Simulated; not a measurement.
# Ca4As4Ag4, a composed functional: a self-consistent calculation at fixed positions

Program: an electronic-structure code (development build), plane waves with its own PAW datasets. The cell is a known structure type with other elements put in, at an estimated volume, with no exact symmetry. It was generated, and needn't be a real material.

## Input

Lengths are in Å, energies in eV and positions fractional. Keys for the starting density, mixing and convergence are left out.

```yaml
crystal:
  lattice:
    - [7.46374046, -0.25400169, 0.02892677]
    - [-0.1512541, 4.42923862, 0.09339458]
    - [0.03149716, 0.17077607, 8.37969754]
  atoms:
    - { symbol: Ca, position: [0.025282, 0.202075, 0.698907] }
    - { symbol: Ca, position: [0.502194, 0.844995, 0.158132] }
    - { symbol: Ca, position: [0.522255, 0.232708, 0.783613] }
    - { symbol: Ca, position: [0.020566, 0.758792, 0.329851] }
    - { symbol: As, position: [0.252973, 0.314557, 0.394806] }
    - { symbol: As, position: [0.265693, 0.770489, 0.901266] }
    - { symbol: As, position: [0.756076, 0.229675, 0.148293] }
    - { symbol: As, position: [0.749768, 0.769211, 0.592067] }
    - { symbol: Ag, position: [0.118217, 0.211416, 0.09681] }
    - { symbol: Ag, position: [0.384562, 0.769433, 0.543392] }
    - { symbol: Ag, position: [0.680052, 0.286142, 0.393304] }
    - { symbol: Ag, position: [0.811792, 0.759809, 0.931942] }
kpoints:
  mp_grid: { grid: [3, 4, 2], shift: [0.5, 0.5, 0.0] }
magnetization:
  spin_polarized: false
scf:
  occupations: { method: fermi_dirac, width: 0.1045 }
  lower_state_search: "off"
hamiltonian:
  pseudopotentials: { kind: paw }
  xc: { exchange: { pbe: 0.65, slater: 0.35 }, correlation: pbe }
basis:
  ecutwfc: 420
```

## Result

- Free energy: -56541.5960 eV per cell, -4711.7997 eV per atom (its zero depends on the PAW datasets)
- Energy extrapolated to zero smearing: -56541.5886 eV per cell
- Valence electrons: 176
- k-points at the start of the run: 12
- Spin: not polarised

Electrons near each atom are the smooth valence density's integral over a sphere (radii in Å: Ca 1.40, As 1.40, Ag 1.40). The spheres may overlap, only waves up to 11 Å⁻¹ are summed, and the values aren't ionic charges.

| Atom | Electrons |
|---|---|
| Ca 1 | 8.40 |
| Ca 2 | 8.61 |
| Ca 3 | 8.42 |
| Ca 4 | 8.52 |
| As 5 | 14.08 |
| As 6 | 13.97 |
| As 7 | 14.46 |
| As 8 | 14.02 |
| Ag 9 | 18.02 |
| Ag 10 | 18.05 |
| Ag 11 | 18.30 |
| Ag 12 | 17.95 |

Long-wave Fourier components of the smooth valence density, as the integral over the cell of the density times exp(-iG·r), in electrons:

| h k l | d, Å | Re | Im |
|---|---|---|---|
| 0 0 1 | 8.374 | -3.69 | -11.3 |
| 1 0 0 | 7.450 | -2.25 | 7.48 |
| 1 0 1 | 5.593 | 22.1 | -3.54 |
| 1 0 -1 | 5.539 | 18.7 | 6.28 |
| 0 1 0 | 4.419 | 10.4 | 0.84 |
| 0 0 2 | 4.187 | 21.3 | 2.83 |
| 0 1 1 | 3.977 | -22.5 | 3.92 |
| 1 -1 0 | 3.920 | -0.08 | 9.97 |
| 0 1 -1 | 3.842 | 43.3 | -2.71 |
| 2 0 0 | 3.725 | -36.5 | -3.28 |
| 1 1 0 | 3.692 | 1.65 | -9.55 |
| 1 0 2 | 3.665 | 2.31 | -7.48 |
| 1 0 -2 | 3.635 | -10.2 | -1.75 |
| 1 -1 -1 | 3.595 | 3.04 | -10.1 |

This state isn't known to be the ground state.
